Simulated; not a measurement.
# NdBi2, PBE: a self-consistent calculation at fixed positions

Program: an electronic-structure code (development build), plane waves with its own PAW datasets. The cell is a crystal's, with a point defect. It was generated, and needn't be a real material.

## Input

Lengths are in Å, energies in eV and positions fractional. Keys for the starting density, mixing and convergence are left out.

```yaml
crystal:
  lattice:
    - [-3.231804, 6.474405, 3.227837]
    - [3.248952, 0.001845, 3.241295]
    - [3.244006, 3.239908, 0.00679]
  atoms:
    - { symbol: Nd, position: [0.529972, 0.48724, 0.95963] }
    - { symbol: Bi, position: [0.252524, 0.739586, 0.495233] }
    - { symbol: Bi, position: [0.767794, 0.280952, 0.532642] }
kpoints:
  mp_grid: { grid: [3, 5, 5], shift: [0.0, 0.5, 0.5] }
magnetization:
  spin_polarized: false
scf:
  occupations: { method: gaussian, width: 0.0133 }
  lower_state_search: "off"
hamiltonian:
  pseudopotentials: { kind: paw }
  xc: pbe
basis:
  ecutwfc: 420
```

## Result

- Free energy: -32121.5910 eV per cell, -10707.1970 eV per atom (its zero depends on the PAW datasets)
- Energy extrapolated to zero smearing: -32121.5904 eV per cell
- Valence electrons: 44
- k-points at the start of the run: 38
- Spin: not polarised

Electrons near each atom are the smooth valence density's integral over a sphere (radii in Å: Nd 1.40, Bi 1.40). The spheres may overlap, only waves up to 11 Å⁻¹ are summed, and the values aren't ionic charges.

| Atom | Electrons |
|---|---|
| Nd 1 | 11.53 |
| Bi 2 | 12.76 |
| Bi 3 | 12.87 |

Long-wave Fourier components of the smooth valence density, as the integral over the cell of the density times exp(-iG·r), in electrons:

| h k l | d, Å | Re | Im |
|---|---|---|---|
| 1 0 0 | 7.465 | -10.5 | 2.19 |
| 0 1 1 | 3.915 | -3.10 | -3.61 |
| 0 1 0 | 3.906 | -11.0 | -0.58 |
| 1 0 1 | 3.905 | -11.7 | -0.14 |
| 1 1 1 | 3.746 | -9.95 | 5.21 |
| 1 -1 0 | 3.743 | -11.3 | -2.23 |
| 0 0 1 | 3.735 | -11.2 | 3.77 |
| 2 0 0 | 3.733 | -11.4 | -0.59 |
| 1 -1 -1 | 3.242 | 22.7 | -2.04 |
| 2 0 1 | 3.238 | 23.4 | -4.46 |
| 1 1 0 | 3.235 | 23.7 | -2.93 |
| 2 -1 0 | 2.974 | -5.15 | 2.82 |
| 2 1 1 | 2.973 | -11.4 | 1.64 |
| 1 0 -1 | 2.966 | -4.63 | 2.79 |

This state isn't known to be the ground state. Spin polarisation was switched off, and a magnetic state may lie much lower.
